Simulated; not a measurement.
# Ru2Rh4S8, a composed functional: a self-consistent calculation at fixed positions

Program: an electronic-structure code (development build), plane waves with its own PAW datasets. The cell is a slab in vacuum. It was generated, and needn't be a real material.

## Input

Lengths are in Å, energies in eV and positions fractional. Keys for the starting density, mixing and convergence are left out.

```yaml
crystal:
  lattice:
    - [6.898505, 0.0, 0.0]
    - [3.323764, -5.963095, 0.0]
    - [0.0, 0.0, 14.434639]
  atoms:
    - { symbol: Ru, position: [0.154859, 0.151502, 0.194101] }
    - { symbol: Ru, position: [0.53946, 0.465902, 0.289785] }
    - { symbol: Rh, position: [0.671665, 0.670516, 0.036476] }
    - { symbol: Rh, position: [0.66002, 0.159266, 0.041192] }
    - { symbol: Rh, position: [0.860784, 0.813206, 0.237343] }
    - { symbol: Rh, position: [0.167959, 0.651318, 0.039125] }
    - { symbol: S, position: [0.705072, 0.657343, 0.34907] }
    - { symbol: S, position: [0.989529, 0.520066, 0.136956] }
    - { symbol: S, position: [0.504868, 0.487508, 0.137453] }
    - { symbol: S, position: [0.520665, 0.997528, 0.141195] }
    - { symbol: S, position: [0.69875, 0.131985, 0.342184] }
    - { symbol: S, position: [0.986705, 0.993784, 0.144144] }
    - { symbol: S, position: [0.138244, 0.705803, 0.342032] }
    - { symbol: S, position: [0.182078, 0.156877, 0.349892] }
kpoints:
  mp_grid: { grid: [3, 3, 1], shift: [0.5, 0.5, 0.0] }
magnetization:
  spin_polarized: false
scf:
  occupations: { method: cold, width: 0.0557 }
  lower_state_search: "off"
hamiltonian:
  pseudopotentials: { kind: paw }
  xc:
    exchange: { pbe: { weight: 1.0, kappa: 0.828, mu: 0.2555 } }
    correlation: lda
basis:
  ecutwfc: 420
```

## Result

- Free energy: -45231.6230 eV per cell, -3230.8302 eV per atom (its zero depends on the PAW datasets)
- Energy extrapolated to zero smearing: -45231.6218 eV per cell
- Valence electrons: 148
- k-points at the start of the run: 5
- Spin: not polarised

Electrons near each atom are the smooth valence density's integral over a sphere (radii in Å: Ru 1.40, Rh 1.40, S 1.32). The spheres may overlap, only waves up to 11 Å⁻¹ are summed, and the values aren't ionic charges.

| Atom | Electrons |
|---|---|
| Ru 1 | 15.48 |
| Ru 2 | 15.33 |
| Rh 3 | 16.01 |
| Rh 4 | 16.13 |
| Rh 5 | 16.63 |
| Rh 6 | 16.05 |
| S 7 | 5.25 |
| S 8 | 5.59 |
| S 9 | 5.51 |
| S 10 | 5.49 |
| S 11 | 5.42 |
| S 12 | 5.81 |
| S 13 | 5.23 |
| S 14 | 5.11 |

Long-wave Fourier components of the smooth valence density, as its integral over the cell times exp(-iG·r), in electrons:

| h k l | d, Å | Re | Im |
|---|---|---|---|
| 0 0 1 | 14.435 | 52.7 | -95.3 |
| 0 0 2 | 7.217 | -9.17 | -27.8 |
| 1 0 0 | 6.026 | -1.43 | 18.8 |
| 0 1 0 | 5.963 | -5.48 | 13.8 |
| 1 1 0 | 5.917 | 5.84 | 16.5 |
| 1 0 1 | 5.561 | 6.89 | 4.91 |
| 1 0 -1 | 5.561 | -10.9 | 12.6 |
| 0 1 1 | 5.511 | 1.94 | 9.53 |
| 0 1 -1 | 5.511 | -6.49 | 10.2 |
| 1 1 1 | 5.475 | 5.27 | 8.69 |
| 1 1 -1 | 5.475 | -7.03 | 14.6 |
| 0 0 3 | 4.811 | 27.0 | -11.4 |
| 1 0 2 | 4.625 | -11.1 | -2.01 |
| 1 0 -2 | 4.625 | -9.79 | 11.3 |

This state isn't known to be the ground state.
